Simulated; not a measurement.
# K4P4Na2In2, a composed functional: a self-consistent calculation at fixed positions

Program: an electronic-structure code (development build), plane waves with its own PAW datasets. The cell is a slab in vacuum. It was generated, and needn't be a real material.

## Input

Lengths are in Å, energies in eV and positions fractional. Keys for the starting density, mixing and convergence are left out.

```yaml
crystal:
  lattice:
    - [9.160539, 0.0, 0.0]
    - [-3.917645, -7.944523, 0.0]
    - [0.0, 0.0, 16.076875]
  atoms:
    - { symbol: K, position: [0.933386, 0.30137, 0.055056] }
    - { symbol: K, position: [0.604508, 0.178443, 0.21517] }
    - { symbol: K, position: [0.058735, 0.657636, 0.200793] }
    - { symbol: K, position: [0.482045, 0.824131, 0.062289] }
    - { symbol: P, position: [0.657706, 0.502166, 0.067664] }
    - { symbol: P, position: [0.823117, 0.993884, 0.235355] }
    - { symbol: P, position: [0.250951, 0.45202, 0.203462] }
    - { symbol: P, position: [0.218763, 0.065578, 0.076373] }
    - { symbol: Na, position: [0.892733, 0.889582, 0.072872] }
    - { symbol: Na, position: [0.630064, 0.593793, 0.242623] }
    - { symbol: In, position: [0.395364, 0.360802, 0.07924] }
    - { symbol: In, position: [0.166104, 0.119994, 0.217247] }
kpoints:
  mp_grid: { grid: [3, 3, 1], shift: [0.5, 0.5, 0.0] }
magnetization:
  spin_polarized: false
scf:
  occupations: { method: fermi_dirac }
  lower_state_search: "off"
hamiltonian:
  pseudopotentials: { kind: paw }
  xc: { exchange: { b88: 0.34, pbe: 0.66 }, correlation: pbe }
basis:
  ecutwfc: 420
```

## Result

- Free energy: -23366.3698 eV per cell, -1947.1975 eV per atom (its zero depends on the PAW datasets)
- Energy extrapolated to zero smearing: -23366.2551 eV per cell
- Valence electrons: 100
- k-points at the start of the run: 5
- Spin: not polarised

Electrons near each atom are the smooth valence density's integral over a sphere (radii in Å: K 1.40, P 1.39, Na 1.40, In 1.40). The spheres may overlap, only waves up to 11 Å⁻¹ are summed, and the values aren't ionic charges.

| Atom | Electrons |
|---|---|
| K 1 | 7.81 |
| K 2 | 7.83 |
| K 3 | 7.82 |
| K 4 | 7.79 |
| P 5 | 4.53 |
| P 6 | 4.11 |
| P 7 | 4.25 |
| P 8 | 4.53 |
| Na 9 | 8.30 |
| Na 10 | 8.20 |
| In 11 | 11.80 |
| In 12 | 11.48 |

Long-wave Fourier components of the smooth valence density, as its integral over the cell times exp(-iG·r), in electrons:

| h k l | d, Å | Re | Im |
|---|---|---|---|
| 0 0 1 | 16.077 | 53.5 | -68.3 |
| 1 0 0 | 8.216 | -1.71 | -2.88 |
| 0 0 2 | 8.038 | -12.3 | -51.6 |
| 0 1 0 | 7.944 | 0.56 | -11.0 |
| 1 -1 0 | 7.646 | 24.9 | -2.73 |
| 1 0 1 | 7.316 | -5.20 | -2.60 |
| 1 0 -1 | 7.316 | 0.60 | -2.00 |
| 0 1 1 | 7.122 | -7.85 | -7.32 |
| 0 1 -1 | 7.122 | 6.90 | -5.43 |
| 1 -1 1 | 6.905 | 8.26 | -16.5 |
| 1 -1 -1 | 6.905 | 17.2 | 18.1 |
| 1 0 2 | 5.746 | -8.79 | 2.53 |
| 1 0 -2 | 5.746 | 1.67 | 1.15 |
| 0 1 2 | 5.651 | -7.56 | 1.18 |

This state isn't known to be the ground state.
